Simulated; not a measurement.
# Al2C6, a composed functional: a self-consistent calculation at fixed positions

Program: an electronic-structure code (development build), plane waves with its own PAW datasets. The cell is a known structure type with other elements put in, at an estimated volume. It was generated, and needn't be a real material.

## Input

Lengths are in Å, energies in eV and positions fractional. Keys for the starting density, mixing and convergence are left out.

```yaml
crystal:
  lattice:
    - [2.276707, 3.943365, 0.0]
    - [-2.276707, 3.943365, 0.0]
    - [0.0, -2.62891, 4.026639]
  atoms:
    - { symbol: Al, position: [0.0, 0.0, 0.0] }
    - { symbol: Al, position: [0.5, 0.5, 0.5] }
    - { symbol: C, position: [0.878, 0.622, 0.75] }
    - { symbol: C, position: [0.25, 0.878, 0.75] }
    - { symbol: C, position: [0.622, 0.25, 0.75] }
    - { symbol: C, position: [0.122, 0.378, 0.25] }
    - { symbol: C, position: [0.75, 0.122, 0.25] }
    - { symbol: C, position: [0.378, 0.75, 0.25] }
kpoints:
  mp_grid: { grid: [3, 3, 3], shift: [0, 0, 0] }
magnetization:
  spin_polarized: false
scf:
  occupations: { method: methfessel_paxton, width: 0.1098 }
hamiltonian:
  pseudopotentials: { kind: paw }
  xc:
    exchange: pbe
    correlation: pbe
    exx: { coeff: 0.311, omega: 0.139 }
basis:
  ecutwfc: 420
```

## Result

The hybrid ran on the mesh above. Its free energy and density were then corrected to a 5×5×5 mesh, by adding the change that a PBE run showed between the two meshes.

- Free energy: -2546.3648 eV per cell, -318.2956 eV per atom (its zero depends on the PAW datasets)
- Valence electrons: 30
- k-points at the start of the run: 6
- Spin: not polarised

Electrons near each atom are the smooth valence density's integral over a sphere (radii in Å: Al 1.40, C 1.06). The spheres may overlap, only waves up to 11 Å⁻¹ are summed, and the values aren't ionic charges.

| Atom | Electrons |
|---|---|
| Al 1 | 5.94 |
| Al 2 | 5.94 |
| C 3 | 3.59 |
| C 4 | 3.59 |
| C 5 | 3.59 |
| C 6 | 3.59 |
| C 7 | 3.59 |
| C 8 | 3.59 |

Long-wave Fourier components of the smooth valence density, as its integral over the cell times exp(-iG·r), in electrons:

| h k l | d, Å | Re | Im |
|---|---|---|---|
| 0 1 -1 | 3.302 | 3.96 | 0.00 |
| 1 0 -1 | 3.302 | 3.96 | 0.00 |
| 1 1 0 | 3.302 | 3.96 | 0.00 |
| 1 1 -2 | 2.398 | -0.84 | 0.00 |
| 0 1 1 | 2.398 | -0.84 | 0.00 |
| 1 0 1 | 2.398 | -0.84 | 0.00 |
| 1 -1 0 | 2.277 | -3.99 | 0.00 |
| 1 2 -1 | 2.277 | -3.99 | 0.00 |
| 2 1 -1 | 2.277 | -3.99 | 0.00 |
| 0 0 2 | 2.013 | -7.00 | 0.00 |
| 1 -1 1 | 1.982 | 5.35 | 0.00 |
| 1 -1 -1 | 1.982 | -5.35 | 0.00 |
| 1 2 -2 | 1.982 | -5.35 | 0.00 |
| 1 2 0 | 1.982 | 5.35 | 0.00 |

This state isn't known to be the ground state.
